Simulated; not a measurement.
# NiSc, a composed functional: a self-consistent calculation at fixed positions

Program: an electronic-structure code (development build), plane waves with its own PAW datasets. The cell is a known structure type with other elements put in, then strained and with its atoms displaced. It was generated, and needn't be a real material.

## Input

Lengths are in Å, energies in eV and positions fractional. Keys for the starting density, mixing and convergence are left out.

```yaml
crystal:
  lattice:
    - [3.180181, 0.021482, 0.010908]
    - [0.021482, 3.126595, -0.021788]
    - [0.010908, -0.021788, 3.166297]
  atoms:
    - { symbol: Ni, position: [0.99588, 0.008137, 0.012037] }
    - { symbol: Sc, position: [0.481361, 0.511676, 0.50327] }
kpoints:
  mp_grid: { grid: [6, 6, 6], shift: [0.0, 0.0, 0.0] }
magnetization:
  spin_polarized: false
scf:
  occupations: { method: fermi_dirac }
  lower_state_search: "off"
hamiltonian:
  pseudopotentials: { kind: paw }
  xc: { exchange: r2scan, correlation: pbe }
basis:
  ecutwfc: 500
```

## Result

- Free energy: -7986.0207 eV per cell, -3993.0104 eV per atom (its zero depends on the PAW datasets)
- Energy extrapolated to zero smearing: -7986.0098 eV per cell
- Valence electrons: 29
- k-points at the start of the run: 112
- Spin: not polarised

Electrons near each atom are the smooth valence density's integral over a sphere (radii in Å: Ni 1.38, Sc 1.40). The spheres may overlap, only waves up to 11 Å⁻¹ are summed, and the values aren't ionic charges.

| Atom | Electrons |
|---|---|
| Ni 1 | 17.72 |
| Sc 2 | 9.61 |

Long-wave Fourier components of the smooth valence density, as the integral over the cell of the density times exp(-iG·r), in electrons:

| h k l | d, Å | Re | Im |
|---|---|---|---|
| 1 0 0 | 3.180 | 7.49 | -0.42 |
| 0 0 1 | 3.166 | 7.41 | -0.93 |
| 0 1 0 | 3.126 | 7.43 | -0.23 |
| 1 0 1 | 2.252 | 16.1 | -0.12 |
| 1 1 0 | 2.245 | 16.1 | -0.09 |
| 0 1 -1 | 2.240 | 16.1 | 0.04 |
| 1 0 -1 | 2.236 | 16.0 | 1.79 |
| 1 -1 0 | 2.214 | 15.8 | 1.74 |
| 0 1 1 | 2.209 | 15.8 | -1.86 |
| 1 1 -1 | 1.835 | 6.03 | 0.25 |
| 1 -1 1 | 1.827 | 6.06 | -0.59 |
| 1 1 1 | 1.827 | 5.97 | -1.05 |
| 1 -1 -1 | 1.802 | 5.94 | 0.71 |
| 2 0 0 | 1.590 | 11.0 | 1.06 |

This state isn't known to be the ground state. Spin polarisation was switched off, and a magnetic state may lie much lower.
